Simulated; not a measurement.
# Tm2Ge2Hg2S8, a composed functional: a self-consistent calculation at fixed positions

Program: an electronic-structure code (development build), plane waves with its own PAW datasets. The cell is a known structure type with other elements put in, at an estimated volume. It was generated, and needn't be a real material.

## Input

Lengths are in Å, energies in eV and positions fractional. Keys for the starting density, mixing and convergence are left out.

```yaml
crystal:
  lattice:
    - [-10.268514, 0.0, 0.0]
    - [0.0, -5.09072, 3.144605]
    - [0.0, 5.09072, 3.144605]
  atoms:
    - { symbol: Tm, position: [0.0, 0.2532, 0.2532] }
    - { symbol: Tm, position: [0.5, 0.2532, 0.2532] }
    - { symbol: Ge, position: [0.75, 0.5194, 0.9558] }
    - { symbol: Ge, position: [0.25, 0.9558, 0.5194] }
    - { symbol: Hg, position: [0.75, 0.86097, 0.52687] }
    - { symbol: Hg, position: [0.25, 0.52687, 0.86097] }
    - { symbol: S, position: [0.92374, 0.72152, 0.18248] }
    - { symbol: S, position: [0.07626, 0.18248, 0.72152] }
    - { symbol: S, position: [0.57626, 0.72152, 0.18248] }
    - { symbol: S, position: [0.42374, 0.18248, 0.72152] }
    - { symbol: S, position: [0.75, 0.1446, 0.9624] }
    - { symbol: S, position: [0.25, 0.9624, 0.1446] }
    - { symbol: S, position: [0.75, 0.4286, 0.5574] }
    - { symbol: S, position: [0.25, 0.5574, 0.4286] }
kpoints:
  mp_grid: { grid: [2, 4, 4], shift: [0.0, 0.0, 0.0] }
magnetization:
  spin_polarized: false
scf:
  occupations: { method: cold, width: 0.1073 }
  lower_state_search: "off"
hamiltonian:
  pseudopotentials: { kind: paw }
  xc: { exchange: { rpw86: 0.62, slater: 0.38 }, correlation: pbe }
basis:
  ecutwfc: 420
```

## Result

- Free energy: -68795.4125 eV per cell, -4913.9580 eV per atom (its zero depends on the PAW datasets)
- Energy extrapolated to zero smearing: -68795.4406 eV per cell
- Valence electrons: 162
- k-points at the start of the run: 14
- Spin: not polarised

Electrons near each atom are the smooth valence density's integral over a sphere (radii in Å: Tm 1.40, Ge 1.40, Hg 1.40, S 1.32). The spheres may overlap, only waves up to 11 Å⁻¹ are summed, and the values aren't ionic charges.

| Atom | Electrons |
|---|---|
| Tm 1 | 20.73 |
| Tm 2 | 20.73 |
| Ge 3 | 13.38 |
| Ge 4 | 13.38 |
| Hg 5 | 18.65 |
| Hg 6 | 18.65 |
| S 7 | 5.33 |
| S 8 | 5.33 |
| S 9 | 5.33 |
| S 10 | 5.33 |
| S 11 | 5.41 |
| S 12 | 5.41 |
| S 13 | 5.37 |
| S 14 | 5.37 |

Long-wave Fourier components of the smooth valence density, as its integral over the cell times exp(-iG·r), in electrons:

| h k l | d, Å | Re | Im |
|---|---|---|---|
| 0 0 1 | 5.351 | -5.97 | -21.3 |
| 0 1 0 | 5.351 | -5.97 | -21.3 |
| 2 0 0 | 5.134 | -25.8 | 0.00 |
| 0 1 -1 | 5.091 | -7.26 | 0.00 |
| 1 0 1 | 4.745 | 7.68 | 0.00 |
| 1 0 -1 | 4.745 | -7.68 | 0.00 |
| 1 1 0 | 4.745 | -7.68 | 0.00 |
| 1 -1 0 | 4.745 | 7.68 | 0.00 |
| 1 1 -1 | 4.561 | 18.3 | 0.00 |
| 1 -1 1 | 4.561 | -18.3 | 0.00 |
| 2 0 1 | 3.705 | 6.48 | -50.2 |
| 2 0 -1 | 3.705 | 6.48 | 50.2 |
| 2 1 0 | 3.705 | 6.48 | -50.2 |
| 2 -1 0 | 3.705 | 6.48 | 50.2 |

This state isn't known to be the ground state.
